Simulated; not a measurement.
# Cr2P2O6H2, LDA +U: a self-consistent calculation at fixed positions

Program: an electronic-structure code (development build), plane waves with its own PAW datasets. The cell is a known structure type with other elements put in, at an estimated volume. It was generated, and needn't be a real material.

## Input

Lengths are in Å, energies in eV and positions fractional. Keys for the starting density, mixing and convergence are left out.

```yaml
crystal:
  lattice:
    - [4.40872025, 0.0, 3.79202335]
    - [3.34044938, -5.82894372, 0.0]
    - [2.2721775, 0.0, -3.79202335]
  atoms:
    - { symbol: Cr, position: [0.75608, 0.27076, 0.82781], spin: 3.0 }
    - { symbol: Cr, position: [0.02684, 0.72924, 0.59857], spin: 3.0 }
    - { symbol: P, position: [0.36444, 0.27832, 0.25664] }
    - { symbol: P, position: [0.64276, 0.72168, 0.03496] }
    - { symbol: O, position: [0.5957, 0.1586, 0.1785] }
    - { symbol: O, position: [0.7543, 0.8414, 0.8371] }
    - { symbol: O, position: [0.1453, 0.4368, 0.9722] }
    - { symbol: O, position: [0.5821, 0.5632, 0.909] }
    - { symbol: O, position: [0.4087, 0.3864, 0.4878] }
    - { symbol: O, position: [0.7951, 0.6136, 0.3742] }
    - { symbol: H, position: [0.266069, 0.142695, 0.379475] }
    - { symbol: H, position: [0.408764, 0.857305, 0.02217] }
kpoints:
  mp_grid: { grid: [4, 3, 5], shift: [0.5, 0.0, 0.5] }
magnetization:
  spin_polarized: true
scf:
  occupations: { method: fermi_dirac }
  lower_state_search: "off"
hamiltonian:
  pseudopotentials: { kind: paw }
  xc: lda
  hubbard:
    projectors: all-electron-ortho-atomic
    sites: [{ species: Cr, l: d, u_eff: 4.41 }]
basis:
  ecutwfc: 420
```

## Result

- Free energy: -11454.5747 eV per cell, -954.5479 eV per atom (its zero depends on the PAW datasets)
- Energy extrapolated to zero smearing: -11454.5745 eV per cell
- Valence electrons: 76
- k-points at the start of the run: 30
- Spin: collinear
- Total spin moment of the cell: about 8.0 μB

Electrons near each atom are the smooth valence density's integral over a sphere (radii in Å: Cr 1.40, P 1.39, O 0.95, H 0.66). The spheres may overlap, only waves up to 11 Å⁻¹ are summed, and the values aren't ionic charges. The spin moments are the program's own, from other spheres that don't overlap.

| Atom | Electrons | Spin moment, μB |
|---|---|---|
| Cr 1 | 13.03 | 3.07 |
| Cr 2 | 13.03 | 3.07 |
| P 3 | 10.52 | 0.00 |
| P 4 | 10.52 | 0.00 |
| O 5 | 5.99 | -0.01 |
| O 6 | 5.99 | -0.01 |
| O 7 | 6.00 | -0.02 |
| O 8 | 6.00 | -0.02 |
| O 9 | 6.00 | 0.01 |
| O 10 | 6.00 | 0.01 |
| H 11 | 0.86 | 0.00 |
| H 12 | 0.86 | 0.00 |

Long-wave Fourier components of the smooth valence density, as its integral over the cell times exp(-iG·r), in electrons:

| h k l | d, Å | Re | Im |
|---|---|---|---|
| 0 1 0 | 5.829 | -16.3 | 0.00 |
| 1 0 0 | 5.143 | -2.19 | 17.8 |
| 1 1 0 | 5.143 | -2.19 | 17.8 |
| 0 1 1 | 4.081 | -4.55 | -11.4 |
| 0 0 1 | 4.081 | 4.55 | 11.4 |
| 1 2 0 | 3.216 | 0.20 | -10.8 |
| 1 -1 0 | 3.216 | 0.20 | -10.8 |
| 1 1 -1 | 3.179 | 2.87 | -21.1 |
| 1 -1 -1 | 3.179 | -2.87 | 21.1 |
| 0 2 0 | 2.914 | -17.1 | 0.00 |
| 0 2 1 | 2.900 | -4.99 | -6.05 |
| 0 1 -1 | 2.900 | 4.99 | -6.05 |
| 2 1 0 | 2.865 | 1.95 | 12.1 |
| 1 0 1 | 2.815 | -15.1 | 15.5 |

This state isn't known to be the ground state.
